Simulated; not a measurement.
# MnI2, PBE0: a self-consistent calculation at fixed positions

Program: an electronic-structure code (development build), plane waves with its own PAW datasets. The cell is strained, with displaced atoms. It was generated, and needn't be a real material.

## Input

Lengths are in Å, energies in eV and positions fractional. Keys for the starting density, mixing and convergence are left out.

```yaml
crystal:
  lattice:
    - [4.147129, -0.023546, -0.012187]
    - [-2.093956, 3.608817, -0.011004]
    - [-0.01998, -0.032366, 6.790203]
  atoms:
    - { symbol: Mn, position: [0.98154, 0.956644, 0.988709], spin: 4.5 }
    - { symbol: I, position: [0.371152, 0.70775, 0.264376] }
    - { symbol: I, position: [0.682995, 0.319589, 0.739698] }
kpoints:
  mp_grid: { grid: [3, 3, 2], shift: [0, 0, 0] }
magnetization:
  spin_polarized: true
scf:
  occupations: { method: fermi_dirac }
hamiltonian:
  pseudopotentials: { kind: paw }
  xc: pbe0
basis:
  ecutwfc: 420
```

## Result

The hybrid ran on the mesh above. Its free energy and density were then corrected to a 5×5×3 mesh, by adding the change that a PBE run showed between the two meshes.

- Free energy: -18934.1534 eV per cell, -6311.3845 eV per atom (its zero depends on the PAW datasets)
- Valence electrons: 49
- k-points at the start of the run: 10
- Spin: collinear
- Total spin moment of the cell: about 5.0 μB

Electrons near each atom are the smooth valence density's integral over a sphere (radii in Å: Mn 1.40, I 1.40). The spheres may overlap, only waves up to 11 Å⁻¹ are summed, and the values aren't ionic charges. The spin moments are the program's own, from other spheres that don't overlap.

| Atom | Electrons | Spin moment, μB |
|---|---|---|
| Mn 1 | 13.64 | 4.62 |
| I 2 | 15.11 | 0.06 |
| I 3 | 15.13 | 0.06 |

Long-wave Fourier components of the smooth valence density, as its integral over the cell times exp(-iG·r), in electrons:

| h k l | d, Å | Re | Im |
|---|---|---|---|
| 0 0 1 | 6.790 | 11.2 | 0.95 |
| 1 -1 0 | 3.611 | -2.55 | -0.60 |
| 0 1 0 | 3.597 | 2.85 | 3.72 |
| 1 0 0 | 3.575 | -1.59 | 3.50 |
| 0 0 2 | 3.395 | -11.3 | 2.13 |
| 0 1 -1 | 3.191 | -8.95 | 3.58 |
| 1 -1 -1 | 3.188 | -5.88 | -1.24 |
| 1 -1 1 | 3.187 | 28.6 | -2.65 |
| 1 0 -1 | 3.176 | 28.8 | -2.41 |
| 0 1 1 | 3.166 | 30.2 | 1.57 |
| 1 0 1 | 3.151 | -5.96 | 5.02 |
| 0 1 -2 | 2.481 | 17.0 | 0.72 |
| 1 0 -2 | 2.474 | 16.1 | -1.27 |
| 1 -1 -2 | 2.474 | 20.4 | -3.36 |

This state isn't known to be the ground state.
